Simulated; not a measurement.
# N4P2Li2, a composed functional: a self-consistent calculation at fixed positions

Program: an electronic-structure code (development build), plane waves with its own PAW datasets. The cell is strained, with displaced atoms. It was generated, and needn't be a real material.

## Input

Lengths are in Å, energies in eV and positions fractional. Keys for the starting density, mixing and convergence are left out.

```yaml
crystal:
  lattice:
    - [0.022515, 4.662516, -0.019202]
    - [4.58759, 0.022515, -0.01072]
    - [2.313392, 2.357453, -3.642907]
  atoms:
    - { symbol: "N", position: [0.356554, 0.322129, 0.753636] }
    - { symbol: "N", position: [0.710075, 0.139234, 0.204899] }
    - { symbol: "N", position: [0.889707, 0.955822, 0.743053] }
    - { symbol: "N", position: [0.078415, 0.627626, 0.203093] }
    - { symbol: P, position: [0.99973, 0.987482, 0.068796] }
    - { symbol: P, position: [0.757797, 0.288914, 0.481078] }
    - { symbol: Li, position: [0.525295, 0.508654, 0.959811] }
    - { symbol: Li, position: [0.21298, 0.769013, 0.457602] }
kpoints:
  mp_grid: { grid: [5, 5, 5], shift: [0.0, 0.0, 0.5] }
magnetization:
  spin_polarized: false
scf:
  occupations: { method: fermi_dirac, width: 0.086 }
  lower_state_search: "off"
hamiltonian:
  pseudopotentials: { kind: paw }
  xc: { exchange: r2scan, correlation: pbesol }
basis:
  ecutwfc: 500
```

## Result

- Free energy: -3482.3119 eV per cell, -435.2890 eV per atom (its zero depends on the PAW datasets)
- Energy extrapolated to zero smearing: -3482.3119 eV per cell
- Valence electrons: 36
- k-points at the start of the run: 63
- Spin: not polarised

Electrons near each atom are the smooth valence density's integral over a sphere (radii in Å: N 1.02, P 1.39, Li 1.40). The spheres may overlap, only waves up to 11 Å⁻¹ are summed, and the values aren't ionic charges.

| Atom | Electrons |
|---|---|
| N 1 | 5.22 |
| N 2 | 5.31 |
| N 3 | 4.99 |
| N 4 | 5.49 |
| P 5 | 7.56 |
| P 6 | 6.47 |
| Li 7 | 3.46 |
| Li 8 | 3.39 |

Long-wave Fourier components of the smooth valence density, as the integral over the cell of the density times exp(-iG·r), in electrons:

| h k l | d, Å | Re | Im |
|---|---|---|---|
| 1 0 1 | 3.937 | 2.31 | -3.17 |
| 1 0 0 | 3.908 | 4.13 | 2.09 |
| 0 1 1 | 3.885 | 2.75 | 1.20 |
| 0 1 0 | 3.869 | 1.92 | -2.64 |
| 0 0 1 | 3.628 | 2.02 | -0.74 |
| 1 1 1 | 3.286 | 0.14 | 0.25 |
| 1 -1 0 | 3.254 | 0.30 | -0.10 |
| 1 1 2 | 2.446 | 6.25 | -9.27 |
| 1 -1 1 | 2.425 | 2.82 | 11.6 |
| 1 1 0 | 2.425 | 6.15 | 9.72 |
| 1 -1 -1 | 2.419 | 3.49 | -10.6 |
| 2 0 1 | 2.331 | -4.62 | 0.30 |
| 0 2 1 | 2.294 | -4.35 | -0.59 |
| 1 0 2 | 2.154 | -0.93 | -3.39 |

This state isn't known to be the ground state.
